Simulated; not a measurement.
# Gd2As2, PBE: a self-consistent calculation at fixed positions

Program: an electronic-structure code (development build), plane waves with its own PAW datasets. The cell is a known structure type with other elements put in, at an estimated volume. It was generated, and needn't be a real material.

## Input

Lengths are in Å, energies in eV and positions fractional. Keys for the starting density, mixing and convergence are left out.

```yaml
crystal:
  lattice:
    - [5.7115274, 2.8557637, 2.8557637]
    - [2.8557637, 5.7115274, 2.8557637]
    - [2.8557637, 2.8557637, 5.7115274]
  atoms:
    - { symbol: Gd, position: [0.0, 0.0, 0.0], spin: 7.0 }
    - { symbol: Gd, position: [0.5, 0.5, 0.5], spin: 7.0 }
    - { symbol: As, position: [0.25, 0.25, 0.25] }
    - { symbol: As, position: [0.75, 0.75, 0.75] }
kpoints:
  mp_grid: { grid: [5, 5, 5], shift: [0.0, 0.0, 0.0] }
magnetization:
  spin_polarized: true
scf:
  occupations: { method: gaussian, width: 0.0194 }
hamiltonian:
  pseudopotentials: { kind: paw }
  xc: pbe
basis:
  ecutwfc: 420
```

## Result

- Free energy: -28382.6456 eV per cell, -7095.6614 eV per atom (its zero depends on the PAW datasets)
- Energy extrapolated to zero smearing: -28382.6454 eV per cell
- Valence electrons: 66
- k-points at the start of the run: 19
- Spin: collinear
- Total spin moment of the cell: about 14.0 μB

Electrons near each atom are the smooth valence density's integral over a sphere (radii in Å: Gd 1.40, As 1.40). The spheres may overlap, only waves up to 11 Å⁻¹ are summed, and the values aren't ionic charges. The spin moments are the program's own, from other spheres that don't overlap.

| Atom | Electrons | Spin moment, μB |
|---|---|---|
| Gd 1 | 15.77 | 6.93 |
| Gd 2 | 15.77 | 6.93 |
| As 3 | 14.34 | -0.07 |
| As 4 | 14.34 | -0.07 |

Long-wave Fourier components of the smooth valence density, as its integral over the cell times exp(-iG·r), in electrons:

| h k l | d, Å | Re | Im |
|---|---|---|---|
| 0 1 1 | 3.298 | 0.94 | 0.00 |
| 1 0 1 | 3.298 | 0.94 | 0.00 |
| 1 1 0 | 3.298 | 0.94 | 0.00 |
| 2 2 2 | 3.298 | 0.94 | 0.00 |
| 1 2 1 | 2.856 | 39.5 | 0.00 |
| 2 1 1 | 2.856 | 39.5 | 0.00 |
| 1 1 2 | 2.856 | 39.5 | 0.00 |
| 1 0 -1 | 2.019 | 27.5 | 0.00 |
| 1 -1 0 | 2.019 | 27.5 | 0.00 |
| 3 3 2 | 2.019 | 27.6 | 0.00 |
| 3 2 3 | 2.019 | 27.6 | 0.00 |
| 0 1 -1 | 2.019 | 27.5 | 0.00 |
| 2 3 3 | 2.019 | 27.6 | 0.00 |
| 2 0 0 | 1.722 | -1.99 | 0.00 |

This state isn't known to be the ground state.
